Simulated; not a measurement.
# OsBr, PBE: a self-consistent calculation at fixed positions

Program: an electronic-structure code (development build), plane waves with its own PAW datasets. The cell is a known structure type with other elements put in, at an estimated volume. It was generated, and needn't be a real material.

## Input

Lengths are in Å, energies in eV and positions fractional. Keys for the starting density, mixing and convergence are left out.

```yaml
crystal:
  lattice:
    - [3.561538, 0.0, 0.0]
    - [0.0, 3.561538, 0.0]
    - [0.0, 0.0, 3.561538]
  atoms:
    - { symbol: Os, position: [0.0, 0.0, 0.0] }
    - { symbol: Br, position: [0.5, 0.5, 0.5] }
kpoints:
  mp_grid: { grid: [5, 5, 5], shift: [0.0, 0.0, 0.0] }
magnetization:
  spin_polarized: false
scf:
  occupations: { method: gaussian, width: 0.2882 }
  lower_state_search: "off"
hamiltonian:
  pseudopotentials: { kind: paw }
  xc: pbe
basis:
  ecutwfc: 420
```

## Result

- Free energy: -14163.0282 eV per cell, -7081.5141 eV per atom (its zero depends on the PAW datasets)
- Energy extrapolated to zero smearing: -14162.9458 eV per cell
- Valence electrons: 23
- k-points at the start of the run: 10
- Spin: not polarised

Electrons near each atom are the smooth valence density's integral over a sphere (radii in Å: Os 1.40, Br 1.40). The spheres may overlap, only waves up to 11 Å⁻¹ are summed, and the values aren't ionic charges.

| Atom | Electrons |
|---|---|
| Os 1 | 14.19 |
| Br 2 | 5.88 |

Long-wave Fourier components of the smooth valence density, as its integral over the cell times exp(-iG·r), in electrons:

| h k l | d, Å | Re | Im |
|---|---|---|---|
| 0 0 1 | 3.562 | 6.90 | 0.00 |
| 0 1 0 | 3.562 | 6.90 | 0.00 |
| 1 0 0 | 3.562 | 6.90 | 0.00 |
| 0 1 1 | 2.518 | 9.20 | 0.00 |
| 0 1 -1 | 2.518 | 9.20 | 0.00 |
| 1 0 1 | 2.518 | 9.20 | 0.00 |
| 1 0 -1 | 2.518 | 9.20 | 0.00 |
| 1 1 0 | 2.518 | 9.20 | 0.00 |
| 1 -1 0 | 2.518 | 9.20 | 0.00 |
| 1 1 1 | 2.056 | 4.57 | 0.00 |
| 1 1 -1 | 2.056 | 4.57 | 0.00 |
| 1 -1 1 | 2.056 | 4.57 | 0.00 |
| 1 -1 -1 | 2.056 | 4.57 | 0.00 |
| 0 0 2 | 1.781 | 4.41 | 0.00 |

This state isn't known to be the ground state.
